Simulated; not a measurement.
# Y2Li2F8, a composed functional: a self-consistent calculation at fixed positions

Program: an electronic-structure code (development build), plane waves with its own PAW datasets. The cell is strained, with displaced atoms. It was generated, and needn't be a real material.

## Input

Lengths are in Å, energies in eV and positions fractional. Keys for the starting density, mixing and convergence are left out.

```yaml
crystal:
  lattice:
    - [-0.442087, 9.0e-06, 4.784009]
    - [5.0665, -2.1e-05, -5.8e-05]
    - [2.312185, 5.23444, 2.391983]
  atoms:
    - { symbol: "Y", position: [0.140194, 0.356091, 0.757411] }
    - { symbol: "Y", position: [0.877158, 0.628072, 0.255005] }
    - { symbol: Li, position: [0.614626, 0.890357, 0.740093] }
    - { symbol: Li, position: [0.351966, 0.12072, 0.26053] }
    - { symbol: F, position: [0.833996, 0.643223, 0.560409] }
    - { symbol: F, position: [0.565246, 0.280621, 0.551818] }
    - { symbol: F, position: [0.16836, 0.34513, 0.391725] }
    - { symbol: F, position: [0.430456, 0.697287, 0.399773] }
    - { symbol: F, position: [0.709489, 0.380411, 0.088352] }
    - { symbol: F, position: [0.199505, 0.051547, 0.061783] }
    - { symbol: F, position: [0.267119, 0.586724, 0.958089] }
    - { symbol: F, position: [0.752327, 0.96617, 0.927777] }
kpoints:
  mp_grid: { grid: [4, 4, 4], shift: [0.5, 0.5, 0.5] }
magnetization:
  spin_polarized: false
scf:
  occupations: { method: gaussian, width: 0.2438 }
  lower_state_search: "off"
hamiltonian:
  pseudopotentials: { kind: paw }
  xc: { exchange: { b88: 0.38, rpw86: 0.62 }, correlation: pbesol }
basis:
  ecutwfc: 420
```

## Result

- Free energy: -14718.7552 eV per cell, -1226.5629 eV per atom (its zero depends on the PAW datasets)
- Energy extrapolated to zero smearing: -14718.7552 eV per cell
- Valence electrons: 84
- k-points at the start of the run: 32
- Spin: not polarised

Electrons near each atom are the smooth valence density's integral over a sphere (radii in Å: Y 1.40, Li 1.40, F 0.96). The spheres may overlap, only waves up to 11 Å⁻¹ are summed, and the values aren't ionic charges.

| Atom | Electrons |
|---|---|
| Y 1 | 9.19 |
| Y 2 | 9.74 |
| Li 3 | 4.34 |
| Li 4 | 4.65 |
| F 5 | 6.86 |
| F 6 | 6.87 |
| F 7 | 6.81 |
| F 8 | 6.83 |
| F 9 | 6.79 |
| F 10 | 6.83 |
| F 11 | 6.79 |
| F 12 | 6.78 |

Long-wave Fourier components of the smooth valence density, as the integral over the cell of the density times exp(-iG·r), in electrons:

| h k l | d, Å | Re | Im |
|---|---|---|---|
| 0 0 1 | 5.234 | 1.07 | -4.94 |
| 0 1 0 | 4.545 | -15.2 | -2.88 |
| 0 1 1 | 4.545 | 15.2 | 2.77 |
| 1 0 1 | 4.351 | 4.21 | -2.34 |
| 1 0 0 | 4.351 | 1.36 | -0.82 |
| 1 -1 0 | 3.643 | 3.76 | 0.95 |
| 1 1 1 | 3.322 | -0.84 | -1.12 |
| 1 -1 1 | 2.990 | -14.6 | 3.23 |
| 1 -1 -1 | 2.990 | 9.66 | 3.62 |
| 0 1 -1 | 2.870 | 7.69 | -3.94 |
| 0 1 2 | 2.870 | -6.64 | -0.26 |
| 1 0 2 | 2.819 | 4.27 | 0.73 |
| 1 0 -1 | 2.819 | 6.38 | -1.58 |
| 1 1 0 | 2.805 | -10.6 | 1.33 |

This state isn't known to be the ground state.
